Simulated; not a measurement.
# Na3F3O3Mo, r2SCAN: a self-consistent calculation at fixed positions

Program: an electronic-structure code (development build), plane waves with its own PAW datasets. The cell is a slab in vacuum. It was generated, and needn't be a real material.

## Input

Lengths are in Å, energies in eV and positions fractional. Keys for the starting density, mixing and convergence are left out.

```yaml
crystal:
  lattice:
    - [5.792274, 0.0, 0.0]
    - [2.888893, 4.98246, 0.0]
    - [0.0, 0.0, 17.802251]
  atoms:
    - { symbol: Na, position: [0.63829, 0.612061, 0.117495] }
    - { symbol: F, position: [0.378074, 0.901167, 0.217012] }
    - { symbol: F, position: [0.619898, 0.375676, 0.215269] }
    - { symbol: F, position: [0.926083, 0.600769, 0.214737] }
    - { symbol: O, position: [0.230464, 0.645662, 0.071949] }
    - { symbol: O, position: [0.982749, 0.240507, 0.068797] }
    - { symbol: O, position: [0.661282, 0.999951, 0.06443] }
    - { symbol: Mo, position: [0.984274, 0.964181, 0.028173], spin: 2.0 }
    - { symbol: Na, position: [0.935238, 0.994922, 0.253372] }
    - { symbol: Na, position: [0.299982, 0.309912, 0.159442] }
kpoints:
  mp_grid: { grid: [4, 4, 1], shift: [0.0, 0.0, 0.0] }
magnetization:
  spin_polarized: true
scf:
  occupations: { method: fermi_dirac }
hamiltonian:
  pseudopotentials: { kind: paw }
  xc: r2scan
basis:
  ecutwfc: 500
```

## Result

- Free energy: -13569.8152 eV per cell, -1356.9815 eV per atom (its zero depends on the PAW datasets)
- Energy extrapolated to zero smearing: -13569.7267 eV per cell
- Valence electrons: 80
- k-points at the start of the run: 10
- Spin: collinear
- Total spin moment of the cell: about 0.0 μB

Electrons near each atom are the smooth valence density's integral over a sphere (radii in Å: Na 1.40, F 0.96, O 0.95, Mo 1.40). The spheres may overlap, only waves up to 11 Å⁻¹ are summed, and the values aren't ionic charges. The spin moments are the program's own, from other spheres that don't overlap.

| Atom | Electrons | Spin moment, μB |
|---|---|---|
| Na 1 | 8.39 | 0.00 |
| F 2 | 6.59 | -0.30 |
| F 3 | 6.64 | -0.22 |
| F 4 | 6.61 | -0.24 |
| O 5 | 5.61 | -0.02 |
| O 6 | 5.70 | -0.01 |
| O 7 | 5.56 | -0.03 |
| Mo 8 | 13.39 | 0.24 |
| Na 9 | 8.24 | 0.00 |
| Na 10 | 8.35 | 0.00 |

Long-wave Fourier components of the smooth valence density, as its integral over the cell times exp(-iG·r), in electrons:

| h k l | d, Å | Re | Im |
|---|---|---|---|
| 0 0 1 | 17.802 | 45.3 | -52.8 |
| 0 0 2 | 8.901 | -6.88 | -42.4 |
| 0 0 3 | 5.934 | -10.0 | -5.49 |
| 1 0 0 | 5.011 | 9.70 | 5.35 |
| 1 1 0 | 5.005 | 11.8 | 1.80 |
| 0 1 0 | 4.982 | 6.99 | 2.38 |
| 1 0 1 | 4.824 | 10.8 | 0.64 |
| 1 0 -1 | 4.824 | 3.76 | 3.29 |
| 1 1 1 | 4.818 | 6.78 | -1.47 |
| 1 1 -1 | 4.818 | 8.83 | 5.54 |
| 0 1 1 | 4.798 | 5.86 | 2.29 |
| 0 1 -1 | 4.798 | 4.62 | 1.04 |
| 0 0 4 | 4.451 | 13.1 | -4.11 |
| 1 0 2 | 4.367 | 8.42 | 1.80 |

This state isn't known to be the ground state.
